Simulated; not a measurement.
# NdCu2Si2, PBE +U: a self-consistent calculation at fixed positions

Program: an electronic-structure code (development build), plane waves with its own PAW datasets. The cell is a known structure type with other elements put in, at an estimated volume. It was generated, and needn't be a real material.

## Input

Lengths are in Å, energies in eV and positions fractional. Keys for the starting density, mixing and convergence are left out.

```yaml
crystal:
  lattice:
    - [0.0, 4.09759853, 0.0]
    - [4.09759853, 0.0, 0.0]
    - [2.04879927, 2.04879927, -4.96177881]
  atoms:
    - { symbol: Nd, position: [0.0, 0.0, 0.0], spin: 3.0 }
    - { symbol: Cu, position: [0.75, 0.25, 0.5], spin: 1.0 }
    - { symbol: Cu, position: [0.25, 0.75, 0.5], spin: 1.0 }
    - { symbol: Si, position: [0.37939, 0.37939, 0.24122] }
    - { symbol: Si, position: [0.62061, 0.62061, 0.75878] }
kpoints:
  mp_grid: { grid: [5, 5, 4], shift: [0.5, 0.5, 0.0] }
magnetization:
  spin_polarized: true
scf:
  occupations: { method: gaussian, width: 0.0211 }
hamiltonian:
  pseudopotentials: { kind: paw }
  xc: pbe
  hubbard:
    projectors: all-electron-ortho-atomic
    sites:
      - { species: Cu, l: d, u_eff: 5.69 }
      - { species: Nd, l: f, u_eff: 6.98 }
basis:
  ecutwfc: 420
```

## Result

- Free energy: -21853.6619 eV per cell, -4370.7324 eV per atom (its zero depends on the PAW datasets)
- Energy extrapolated to zero smearing: -21853.6617 eV per cell
- Valence electrons: 60
- k-points at the start of the run: 33
- Spin: collinear
- Total spin moment of the cell: about 3.1 μB

Electrons near each atom are the smooth valence density's integral over a sphere (radii in Å: Nd 1.40, Cu 1.40, Si 1.40). The spheres may overlap, only waves up to 11 Å⁻¹ are summed, and the values aren't ionic charges. The spin moments are the program's own, from other spheres that don't overlap.

| Atom | Electrons | Spin moment, μB |
|---|---|---|
| Nd 1 | 11.54 | 3.03 |
| Cu 2 | 18.83 | 0.00 |
| Cu 3 | 18.83 | 0.00 |
| Si 4 | 3.55 | -0.01 |
| Si 5 | 3.55 | -0.01 |

Long-wave Fourier components of the smooth valence density, as its integral over the cell times exp(-iG·r), in electrons:

| h k l | d, Å | Re | Im |
|---|---|---|---|
| 0 0 1 | 4.962 | -23.7 | 0.00 |
| 0 1 0 | 3.787 | 5.68 | 0.00 |
| 0 1 1 | 3.787 | 5.67 | 0.00 |
| 1 0 0 | 3.787 | 5.68 | 0.00 |
| 1 0 1 | 3.787 | 5.67 | 0.00 |
| 1 1 1 | 2.897 | -20.7 | 0.00 |
| 1 -1 0 | 2.897 | -20.7 | 0.00 |
| 0 1 2 | 2.574 | 5.96 | 0.00 |
| 0 1 -1 | 2.574 | 5.96 | 0.00 |
| 1 0 2 | 2.574 | 5.96 | 0.00 |
| 1 0 -1 | 2.574 | 5.96 | 0.00 |
| 1 1 0 | 2.502 | 31.6 | 0.00 |
| 1 -1 1 | 2.502 | 31.6 | 0.00 |
| 1 -1 -1 | 2.502 | 31.6 | 0.00 |

This state isn't known to be the ground state. An open f shell has many self-consistent states, and a run often ends in a higher one.
